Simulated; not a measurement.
# Sm3Ge4Li4, LDA: a self-consistent calculation at fixed positions

Program: an electronic-structure code (development build), plane waves with its own PAW datasets. The cell is a known structure type with other elements put in, at an estimated volume. It was generated, and needn't be a real material.

## Input

Lengths are in Å, energies in eV and positions fractional. Keys for the starting density, mixing and convergence are left out.

```yaml
crystal:
  lattice:
    - [0.0, 6.70643594, 0.0]
    - [4.35109655, 0.0, 0.0]
    - [2.17554828, 3.35321797, -7.22371914]
  atoms:
    - { symbol: Sm, position: [0.0, 0.0, 0.0] }
    - { symbol: Sm, position: [0.36891, 0.86891, 0.26218] }
    - { symbol: Sm, position: [0.63109, 0.13109, 0.73782] }
    - { symbol: Ge, position: [0.68484, 0.5, 0.0] }
    - { symbol: Ge, position: [0.31516, 0.5, 0.0] }
    - { symbol: Ge, position: [0.21344, 0.21344, 0.57312] }
    - { symbol: Ge, position: [0.78656, 0.78656, 0.42688] }
    - { symbol: Li, position: [0.6357, 0.3285, 0.343] }
    - { symbol: Li, position: [0.0213, 0.3285, 0.343] }
    - { symbol: Li, position: [0.3643, 0.6715, 0.657] }
    - { symbol: Li, position: [0.9787, 0.6715, 0.657] }
  symmetry: { detect: false, time_reversal: true }
kpoints:
  mp_grid: { grid: [3, 4, 3], shift: [0.0, 0.5, 0.0] }
magnetization:
  spin_polarized: true
scf:
  occupations: { method: cold, width: 0.2492 }
  lower_state_search: "off"
hamiltonian:
  pseudopotentials: { kind: paw }
  xc: lda
basis:
  ecutwfc: 420
```

## Result

- Free energy: -41821.0210 eV per cell, -3801.9110 eV per atom (its zero depends on the PAW datasets)
- Energy extrapolated to zero smearing: -41820.9987 eV per cell
- Valence electrons: 116
- k-points at the start of the run: 18
- Spin: collinear
- Total spin moment of the cell: about 5.5 μB

Electrons near each atom are the smooth valence density's integral over a sphere (radii in Å: Sm 1.40, Ge 1.40, Li 1.40). The spheres may overlap, only waves up to 11 Å⁻¹ are summed, and the values aren't ionic charges. The spin moments are the program's own, from other spheres that don't overlap.

| Atom | Electrons | Spin moment, μB |
|---|---|---|
| Sm 1 | 13.72 | -5.50 |
| Sm 2 | 13.77 | 5.50 |
| Sm 3 | 13.77 | 5.49 |
| Ge 4 | 13.10 | -0.02 |
| Ge 5 | 13.10 | -0.02 |
| Ge 6 | 12.99 | -0.02 |
| Ge 7 | 12.99 | -0.02 |
| Li 8 | 3.01 | 0.00 |
| Li 9 | 3.01 | 0.00 |
| Li 10 | 3.01 | 0.00 |
| Li 11 | 3.01 | 0.00 |

Long-wave Fourier components of the smooth valence density, as its integral over the cell times exp(-iG·r), in electrons:

| h k l | d, Å | Re | Im |
|---|---|---|---|
| 0 0 1 | 7.224 | 8.65 | 0.00 |
| 1 0 0 | 6.083 | -7.38 | 0.00 |
| 1 0 1 | 6.083 | -7.38 | 0.00 |
| 0 1 1 | 4.166 | 4.75 | 0.00 |
| 0 1 0 | 4.166 | 4.74 | 0.00 |
| 1 0 2 | 3.912 | 1.65 | 0.00 |
| 1 0 -1 | 3.912 | 1.65 | 0.00 |
| 1 1 1 | 3.650 | 17.0 | 0.00 |
| 1 -1 0 | 3.650 | 17.0 | 0.00 |
| 0 0 2 | 3.612 | 21.2 | 0.00 |
| 2 0 1 | 3.353 | 29.4 | 0.00 |
| 1 1 2 | 3.258 | 2.18 | 0.00 |
| 1 -1 -1 | 3.258 | 2.18 | 0.00 |
| 1 1 0 | 3.258 | 2.18 | 0.00 |

This state isn't known to be the ground state. An open f shell has many self-consistent states, and a run often ends in a higher one.
